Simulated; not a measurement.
# Mo6Se8, a composed functional: a self-consistent calculation at fixed positions

Program: an electronic-structure code (development build), plane waves with its own PAW datasets. The cell is strained, with displaced atoms. It was generated, and needn't be a real material.

## Input

Lengths are in Å, energies in eV and positions fractional. Keys for the starting density, mixing and convergence are left out.

```yaml
crystal:
  lattice:
    - [4.82039, 2.785856, 3.776543]
    - [-4.809284, 2.784416, 3.76342]
    - [0.004306, -5.566935, 3.767514]
  atoms:
    - { symbol: Mo, position: [0.197053, 0.405157, 0.574613] }
    - { symbol: Mo, position: [0.54655, 0.212228, 0.416691] }
    - { symbol: Mo, position: [0.408561, 0.552762, 0.219355] }
    - { symbol: Mo, position: [0.769059, 0.581555, 0.459372] }
    - { symbol: Mo, position: [0.450381, 0.761718, 0.590292] }
    - { symbol: Mo, position: [0.584626, 0.442573, 0.776516] }
    - { symbol: Se, position: [0.38663, 0.137136, 0.747493] }
    - { symbol: Se, position: [0.745125, 0.386229, 0.136085] }
    - { symbol: Se, position: [0.125628, 0.747591, 0.367688] }
    - { symbol: Se, position: [0.623226, 0.870271, 0.264039] }
    - { symbol: Se, position: [0.256943, 0.613021, 0.857971] }
    - { symbol: Se, position: [0.872102, 0.242455, 0.614039] }
    - { symbol: Se, position: [0.223119, 0.230003, 0.209759] }
    - { symbol: Se, position: [0.787516, 0.807757, 0.780881] }
kpoints:
  mp_grid: { grid: [3, 3, 3], shift: [0.5, 0.5, 0.5] }
magnetization:
  spin_polarized: false
scf:
  occupations: { method: fermi_dirac }
  lower_state_search: "off"
hamiltonian:
  pseudopotentials: { kind: paw }
  xc: { exchange: { pbe: 0.12, slater: 0.88 }, correlation: pbe }
basis:
  ecutwfc: 420
```

## Result

- Free energy: -71779.7241 eV per cell, -5127.1232 eV per atom (its zero depends on the PAW datasets)
- Energy extrapolated to zero smearing: -71779.5645 eV per cell
- Valence electrons: 212
- k-points at the start of the run: 14
- Spin: not polarised

Electrons near each atom are the smooth valence density's integral over a sphere (radii in Å: Mo 1.40, Se 1.40). The spheres may overlap, only waves up to 11 Å⁻¹ are summed, and the values aren't ionic charges.

| Atom | Electrons |
|---|---|
| Mo 1 | 12.82 |
| Mo 2 | 12.79 |
| Mo 3 | 12.78 |
| Mo 4 | 12.84 |
| Mo 5 | 12.84 |
| Mo 6 | 12.84 |
| Se 7 | 15.19 |
| Se 8 | 15.11 |
| Se 9 | 15.02 |
| Se 10 | 15.14 |
| Se 11 | 15.30 |
| Se 12 | 15.19 |
| Se 13 | 15.03 |
| Se 14 | 14.94 |

Long-wave Fourier components of the smooth valence density, as its integral over the cell times exp(-iG·r), in electrons:

| h k l | d, Å | Re | Im |
|---|---|---|---|
| 1 0 0 | 6.722 | -35.0 | 0.54 |
| 0 0 1 | 6.716 | -36.4 | 2.34 |
| 0 1 0 | 6.706 | -35.1 | -2.19 |
| 1 0 -1 | 4.821 | -0.91 | -3.25 |
| 0 1 -1 | 4.820 | -2.45 | -0.96 |
| 1 -1 0 | 4.815 | 2.43 | 4.11 |
| 1 0 1 | 4.684 | -2.73 | -3.43 |
| 1 1 0 | 4.683 | -3.63 | 4.59 |
| 0 1 1 | 4.675 | -2.19 | -0.06 |
| 1 1 -1 | 3.918 | 13.1 | 1.89 |
| 1 -1 1 | 3.916 | 7.44 | 0.27 |
| 1 -1 -1 | 3.911 | 15.4 | -3.16 |
| 1 1 1 | 3.769 | 1.47 | 3.02 |
| 2 0 0 | 3.361 | -36.2 | -1.13 |

This state isn't known to be the ground state.
